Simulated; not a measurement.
# Fe4Si2O8, PBE +U: a self-consistent calculation at fixed positions

Program: an electronic-structure code (development build), plane waves with its own PAW datasets. The cell matches entry 9005823 of the Crystallography Open Database, at 0.973 times its volume per atom.

## Input

Lengths are in Å, energies in eV and positions fractional. Keys for the starting density, mixing and convergence are left out.

```yaml
crystal:
  lattice:
    - [0.0, 4.08822142, 4.08822142]
    - [4.08822142, 0.0, 4.08822142]
    - [4.08822142, 4.08822142, 0.0]
  atoms:
    - { symbol: Fe, position: [0.625, 0.625, 0.625] }
    - { symbol: Fe, position: [0.125, 0.625, 0.625] }
    - { symbol: Fe, position: [0.625, 0.625, 0.125] }
    - { symbol: Fe, position: [0.625, 0.125, 0.625] }
    - { symbol: Si, position: [0.0, 0.0, 0.0] }
    - { symbol: Si, position: [0.25, 0.25, 0.25] }
    - { symbol: O, position: [0.3658, 0.3658, 0.3658] }
    - { symbol: O, position: [0.3474, 0.8842, 0.8842] }
    - { symbol: O, position: [0.3658, 0.3658, 0.9026] }
    - { symbol: O, position: [0.8842, 0.3474, 0.8842] }
    - { symbol: O, position: [0.9026, 0.3658, 0.3658] }
    - { symbol: O, position: [0.8842, 0.8842, 0.8842] }
    - { symbol: O, position: [0.3658, 0.9026, 0.3658] }
    - { symbol: O, position: [0.8842, 0.8842, 0.3474] }
kpoints:
  mp_grid: { grid: [4, 4, 4], shift: [0.0, 0.0, 0.0] }
magnetization:
  spin_polarized: true
scf:
  occupations: { method: fermi_dirac }
hamiltonian:
  pseudopotentials: { kind: paw }
  xc: pbe
  hubbard:
    projectors: all-electron-ortho-atomic
    sites: [{ species: Fe, l: d, u_eff: 5.43 }]
basis:
  ecutwfc: 420
```

## Result

- Free energy: -23731.5563 eV per cell, -1695.1112 eV per atom (its zero depends on the PAW datasets)
- Energy extrapolated to zero smearing: -23731.5563 eV per cell
- Valence electrons: 120
- k-points at the start of the run: 36 (the crystal's symmetry wasn't imposed)
- Spin: collinear
- Total spin moment of the cell: about 0.0 μB

Electrons near each atom are the smooth valence density's integral over a sphere (radii in Å: Fe 1.40, Si 1.40, O 0.95). The spheres may overlap, only waves up to 11 Å⁻¹ are summed, and the values aren't ionic charges. The spin moments are the program's own, from other spheres that don't overlap.

| Atom | Electrons | Spin moment, μB |
|---|---|---|
| Fe 1 | 15.52 | -3.46 |
| Fe 2 | 15.52 | -3.46 |
| Fe 3 | 15.52 | 3.46 |
| Fe 4 | 15.52 | 3.46 |
| Si 5 | 7.05 | 0.00 |
| Si 6 | 7.05 | 0.00 |
| O 7 | 5.88 | 0.03 |
| O 8 | 5.88 | 0.03 |
| O 9 | 5.88 | -0.03 |
| O 10 | 5.88 | -0.03 |
| O 11 | 5.88 | 0.03 |
| O 12 | 5.88 | 0.03 |
| O 13 | 5.88 | -0.03 |
| O 14 | 5.88 | -0.03 |

Long-wave Fourier components of the smooth valence density, as its integral over the cell times exp(-iG·r), in electrons:

| h k l | d, Å | Re | Im |
|---|---|---|---|
| 0 0 1 | 4.721 | -14.4 | 14.4 |
| 0 1 0 | 4.721 | -14.4 | 14.4 |
| 1 0 0 | 4.721 | -14.4 | 14.4 |
| 1 1 1 | 4.721 | -14.4 | -14.4 |
| 0 1 -1 | 2.891 | 2.25 | 0.00 |
| 1 0 -1 | 2.891 | 2.27 | 0.00 |
| 1 1 2 | 2.891 | 2.27 | 0.00 |
| 1 2 1 | 2.891 | 2.27 | 0.00 |
| 1 -1 0 | 2.891 | 2.27 | 0.00 |
| 2 1 1 | 2.891 | 2.25 | 0.00 |
| 0 1 2 | 2.465 | 15.2 | 15.2 |
| 0 2 1 | 2.465 | 15.2 | 15.2 |
| 1 0 2 | 2.465 | 15.2 | 15.2 |
| 1 1 -1 | 2.465 | 15.2 | -15.2 |

This state isn't known to be the ground state.
